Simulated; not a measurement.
# N, PBE: a self-consistent calculation at fixed positions

Program: an electronic-structure code (development build), plane waves with its own PAW datasets. The cell is a known structure type with other elements put in, at an estimated volume. It was generated, and needn't be a real material.

## Input

Lengths are in Å, energies in eV and positions fractional. Keys for the starting density, mixing and convergence are left out.

```yaml
crystal:
  lattice:
    - [0.0, 1.513649, 1.513649]
    - [1.513649, 0.0, 1.513649]
    - [1.513649, 1.513649, 0.0]
  atoms:
    - { symbol: "N", position: [0.0, 0.0, 0.0] }
kpoints:
  mp_grid: { grid: [10, 10, 10], shift: [0.0, 0.0, 0.0] }
magnetization:
  spin_polarized: false
scf:
  occupations: { method: fermi_dirac }
  lower_state_search: "off"
hamiltonian:
  pseudopotentials: { kind: paw }
  xc: pbe
basis:
  ecutwfc: 420
```

## Result

- Free energy: -379.4206 eV per cell, -379.4206 eV per atom (its zero depends on the PAW datasets)
- Energy extrapolated to zero smearing: -379.4103 eV per cell
- Valence electrons: 5
- k-points at the start of the run: 47
- Spin: not polarised

Electrons near each atom are the smooth valence density's integral over a sphere (radii in Å: N 1.02). The spheres may overlap, only waves up to 11 Å⁻¹ are summed, and the values aren't ionic charges.

| Atom | Electrons |
|---|---|
| N 1 | 4.33 |

Long-wave Fourier components of the smooth valence density, as its integral over the cell times exp(-iG·r), in electrons:

| h k l | d, Å | Re | Im |
|---|---|---|---|
| 0 0 1 | 1.748 | 1.47 | 0.00 |
| 0 1 0 | 1.748 | 1.47 | 0.00 |
| 1 0 0 | 1.748 | 1.47 | 0.00 |
| 1 1 1 | 1.748 | 1.47 | 0.00 |
| 0 1 1 | 1.514 | 1.03 | 0.00 |
| 1 0 1 | 1.514 | 1.03 | 0.00 |
| 1 1 0 | 1.514 | 1.03 | 0.00 |
| 0 1 -1 | 1.070 | 0.28 | 0.00 |
| 1 0 -1 | 1.070 | 0.28 | 0.00 |
| 1 1 2 | 1.070 | 0.28 | 0.00 |
| 1 2 1 | 1.070 | 0.28 | 0.00 |
| 1 -1 0 | 1.070 | 0.28 | 0.00 |
| 2 1 1 | 1.070 | 0.28 | 0.00 |
| 0 1 2 | 0.913 | 0.10 | 0.00 |

This state isn't known to be the ground state.
